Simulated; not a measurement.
# CsCl, r2SCAN: a self-consistent calculation at fixed positions

Program: an electronic-structure code (development build), plane waves with its own PAW datasets. The system is an isolated atom, molecule or cluster in a periodic box.

## Input

Lengths are in Å, energies in eV and positions fractional. Keys for the starting density, mixing and convergence are left out.

```yaml
crystal:
  lattice:
    - [12.342314, 0.0, 0.0]
    - [0.0, 13.398083, 0.0]
    - [0.0, 0.0, 12.326191]
  atoms:
    - { symbol: Cs, position: [0.911346, 0.669489, 0.840918] }
    - { symbol: Cl, position: [0.944235, 0.520105, 0.627987] }
kpoints:
  mp_grid: { grid: [1, 1, 1], shift: [0.0, 0.0, 0.0] }
magnetization:
  spin_polarized: false
scf:
  occupations: { method: fermi_dirac }
  lower_state_search: "off"
hamiltonian:
  pseudopotentials: { kind: paw }
  xc: r2scan
basis:
  ecutwfc: 500
```

## Result

- Free energy: -6771.9223 eV per cell, -3385.9612 eV per atom (its zero depends on the PAW datasets)
- Energy extrapolated to zero smearing: -6771.9223 eV per cell
- Valence electrons: 16
- k-points at the start of the run: 1
- Spin: not polarised

Electrons near each atom are the smooth valence density's integral over a sphere (radii in Å: Cs 1.40, Cl 1.28). The spheres may overlap, only waves up to 11 Å⁻¹ are summed, and the values aren't ionic charges.

| Atom | Electrons |
|---|---|
| Cs 1 | 6.67 |
| Cl 2 | 6.17 |

Long-wave Fourier components of the smooth valence density, as its integral over the cell times exp(-iG·r), in electrons:

| h k l | d, Å | Re | Im |
|---|---|---|---|
| 0 1 0 | 13.398 | -11.2 | 7.77 |
| 1 0 0 | 12.342 | 13.5 | 6.64 |
| 0 0 1 | 12.326 | -0.97 | 11.9 |
| 1 1 0 | 9.078 | -13.4 | 2.02 |
| 1 -1 0 | 9.078 | -5.93 | -10.6 |
| 0 1 1 | 9.071 | -3.07 | -5.27 |
| 0 1 -1 | 9.071 | 9.02 | 10.9 |
| 1 0 1 | 8.722 | -6.23 | 10.4 |
| 1 0 -1 | 8.722 | 3.75 | -9.59 |
| 1 1 1 | 7.309 | -0.46 | -7.01 |
| 1 1 -1 | 7.309 | 3.04 | 12.7 |
| 1 -1 1 | 7.309 | 12.4 | -5.63 |
| 1 -1 -1 | 7.309 | -3.71 | 2.48 |
| 0 2 0 | 6.699 | 2.80 | -7.37 |

This state isn't known to be the ground state.
